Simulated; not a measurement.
# Nd3GaN, PBE: a self-consistent calculation at fixed positions

Program: an electronic-structure code (development build), plane waves with its own PAW datasets. The cell is strained, with displaced atoms. It was generated, and needn't be a real material.

## Input

Lengths are in Å, energies in eV and positions fractional. Keys for the starting density, mixing and convergence are left out.

```yaml
crystal:
  lattice:
    - [5.110456, 0.012304, 0.00203]
    - [0.012304, 5.028669, 0.048495]
    - [0.00203, 0.048495, 5.098064]
  atoms:
    - { symbol: Nd, position: [0.999938, 0.483566, 0.503388] }
    - { symbol: Nd, position: [0.504801, 0.000322, 0.489573] }
    - { symbol: Nd, position: [0.509263, 0.493161, 0.005281] }
    - { symbol: Ga, position: [0.50101, 0.49957, 0.505069] }
    - { symbol: "N", position: [0.992448, 0.006319, 0.997518] }
kpoints:
  mp_grid: { grid: [4, 4, 4], shift: [0.0, 0.5, 0.5] }
magnetization:
  spin_polarized: false
scf:
  occupations: { method: fermi_dirac }
  lower_state_search: "off"
hamiltonian:
  pseudopotentials: { kind: paw }
  xc: pbe
basis:
  ecutwfc: 420
```

## Result

- Free energy: -26149.6350 eV per cell, -5229.9270 eV per atom (its zero depends on the PAW datasets)
- Energy extrapolated to zero smearing: -26148.8355 eV per cell
- Valence electrons: 60
- k-points at the start of the run: 32
- Spin: not polarised

Electrons near each atom are the smooth valence density's integral over a sphere (radii in Å: Nd 1.40, Ga 1.40, N 1.02). The spheres may overlap, only waves up to 11 Å⁻¹ are summed, and the values aren't ionic charges.

| Atom | Electrons |
|---|---|
| Nd 1 | 11.73 |
| Nd 2 | 11.77 |
| Nd 3 | 11.74 |
| Ga 4 | 13.15 |
| N 5 | 4.24 |

Long-wave Fourier components of the smooth valence density, as its integral over the cell times exp(-iG·r), in electrons:

| h k l | d, Å | Re | Im |
|---|---|---|---|
| 1 0 0 | 5.110 | -17.3 | 1.22 |
| 0 0 1 | 5.097 | -17.3 | -0.37 |
| 0 1 0 | 5.028 | -17.2 | -1.75 |
| 0 1 1 | 3.614 | 6.15 | -0.30 |
| 1 0 1 | 3.610 | 6.18 | 1.04 |
| 1 0 -1 | 3.608 | 6.13 | -0.37 |
| 1 1 0 | 3.593 | 6.21 | -0.69 |
| 1 -1 0 | 3.575 | 6.16 | 0.46 |
| 0 1 -1 | 3.546 | 6.16 | 1.05 |
| 1 1 1 | 2.957 | 13.6 | 0.83 |
| 1 -1 -1 | 2.945 | 13.5 | -1.53 |
| 1 1 -1 | 2.917 | 13.2 | 0.01 |
| 1 -1 1 | 2.909 | 13.1 | -0.69 |
| 2 0 0 | 2.555 | 26.5 | -0.78 |

This state isn't known to be the ground state.
